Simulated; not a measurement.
# Ca2Si2La, PBE: a self-consistent calculation at fixed positions

Program: an electronic-structure code (development build), plane waves with its own PAW datasets. The cell is a known structure type with other elements put in, then strained and with its atoms displaced. It was generated, and needn't be a real material.

## Input

Lengths are in Å, energies in eV and positions fractional. Keys for the starting density, mixing and convergence are left out.

```yaml
crystal:
  lattice:
    - [0.001799, 4.571921, -0.005293]
    - [4.591548, 0.001799, 0.001446]
    - [2.294809, 2.293686, -5.893363]
  atoms:
    - { symbol: Ca, position: [0.658443, 0.243648, 0.524943] }
    - { symbol: Ca, position: [0.196896, 0.741116, 0.494931] }
    - { symbol: Si, position: [0.39967, 0.382146, 0.219534] }
    - { symbol: Si, position: [0.637274, 0.677008, 0.764734] }
    - { symbol: La, position: [0.042859, 0.037544, 0.95891] }
kpoints:
  mp_grid: { grid: [4, 4, 3], shift: [0.0, 0.0, 0.0] }
magnetization:
  spin_polarized: false
scf:
  occupations: { method: fermi_dirac }
  lower_state_search: "off"
hamiltonian:
  pseudopotentials: { kind: paw }
  xc: pbe
basis:
  ecutwfc: 420
```

## Result

- Free energy: -11155.5590 eV per cell, -2231.1118 eV per atom (its zero depends on the PAW datasets)
- Energy extrapolated to zero smearing: -11155.4943 eV per cell
- Valence electrons: 39
- k-points at the start of the run: 26
- Spin: not polarised

Electrons near each atom are the smooth valence density's integral over a sphere (radii in Å: Ca 1.40, Si 1.40, La 1.40). The spheres may overlap, only waves up to 11 Å⁻¹ are summed, and the values aren't ionic charges.

| Atom | Electrons |
|---|---|
| Ca 1 | 8.79 |
| Ca 2 | 8.74 |
| Si 3 | 3.21 |
| Si 4 | 3.38 |
| La 5 | 8.16 |

Long-wave Fourier components of the smooth valence density, as its integral over the cell times exp(-iG·r), in electrons:

| h k l | d, Å | Re | Im |
|---|---|---|---|
| 0 0 1 | 5.891 | -7.82 | 3.14 |
| 0 1 0 | 4.279 | 3.46 | -0.97 |
| 0 1 1 | 4.277 | 3.87 | 0.69 |
| 1 0 1 | 4.266 | 3.20 | 0.34 |
| 1 0 0 | 4.259 | 1.27 | -2.00 |
| 1 1 1 | 3.241 | -3.99 | -6.85 |
| 1 -1 0 | 3.239 | -3.85 | -4.65 |
| 0 1 -1 | 2.986 | 4.15 | -2.38 |
| 0 1 2 | 2.984 | 2.43 | 1.10 |
| 1 0 2 | 2.983 | 5.79 | 1.02 |
| 1 0 -1 | 2.976 | 6.78 | -1.10 |
| 0 0 2 | 2.946 | 11.9 | 0.30 |
| 1 1 2 | 2.841 | 14.1 | 3.93 |
| 1 -1 1 | 2.841 | 13.4 | 4.43 |

This state isn't known to be the ground state.
